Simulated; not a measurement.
# NdNi5, PBE: a self-consistent calculation at fixed positions

Program: an electronic-structure code (development build), plane waves with its own PAW datasets. The cell is strained, with displaced atoms. It was generated, and needn't be a real material.

## Input

Lengths are in Å, energies in eV and positions fractional. Keys for the starting density, mixing and convergence are left out.

```yaml
crystal:
  lattice:
    - [2.461244, 4.287743, 0.051282]
    - [-2.509327, 4.315504, 0.00654]
    - [0.035962, 0.026833, 4.038865]
  atoms:
    - { symbol: Nd, position: [0.024308, 0.975331, 0.032241] }
    - { symbol: Ni, position: [0.304089, 0.334282, 0.003845] }
    - { symbol: Ni, position: [0.702007, 0.641438, 0.013077] }
    - { symbol: Ni, position: [0.501636, 0.513861, 0.514519] }
    - { symbol: Ni, position: [0.477627, 0.00961, 0.490888] }
    - { symbol: Ni, position: [0.966906, 0.537322, 0.516908] }
kpoints:
  mp_grid: { grid: [4, 4, 5], shift: [0.5, 0.0, 0.0] }
magnetization:
  spin_polarized: false
scf:
  occupations: { method: fermi_dirac }
  lower_state_search: "off"
hamiltonian:
  pseudopotentials: { kind: paw }
  xc: pbe
basis:
  ecutwfc: 420
```

## Result

- Free energy: -36529.6381 eV per cell, -6088.2730 eV per atom (its zero depends on the PAW datasets)
- Energy extrapolated to zero smearing: -36529.2682 eV per cell
- Valence electrons: 104
- k-points at the start of the run: 40
- Spin: not polarised

Electrons near each atom are the smooth valence density's integral over a sphere (radii in Å: Nd 1.40, Ni 1.38). The spheres may overlap, only waves up to 11 Å⁻¹ are summed, and the values aren't ionic charges.

| Atom | Electrons |
|---|---|
| Nd 1 | 11.58 |
| Ni 2 | 17.80 |
| Ni 3 | 17.88 |
| Ni 4 | 17.77 |
| Ni 5 | 17.78 |
| Ni 6 | 17.92 |

Long-wave Fourier components of the smooth valence density, as the integral over the cell of the density times exp(-iG·r), in electrons:

| h k l | d, Å | Re | Im |
|---|---|---|---|
| 0 1 0 | 4.324 | -23.6 | 4.15 |
| 1 1 0 | 4.301 | -24.9 | -3.40 |
| 1 0 0 | 4.282 | -16.4 | -0.06 |
| 0 0 1 | 4.038 | -6.42 | -1.29 |
| 1 0 1 | 2.971 | 11.6 | -1.77 |
| 0 1 -1 | 2.965 | 3.60 | 0.09 |
| 1 1 1 | 2.964 | 2.92 | 1.26 |
| 0 1 1 | 2.938 | 4.12 | -7.51 |
| 1 1 -1 | 2.924 | 4.14 | 1.04 |
| 1 0 -1 | 2.906 | 11.1 | -1.95 |
| 1 2 0 | 2.496 | 16.6 | 2.89 |
| 1 -1 0 | 2.485 | 17.1 | -10.5 |
| 2 1 0 | 2.471 | 15.6 | 1.93 |
| 0 2 0 | 2.162 | 27.7 | -8.32 |

This state isn't known to be the ground state. Spin polarisation was switched off, and a magnetic state may lie much lower.
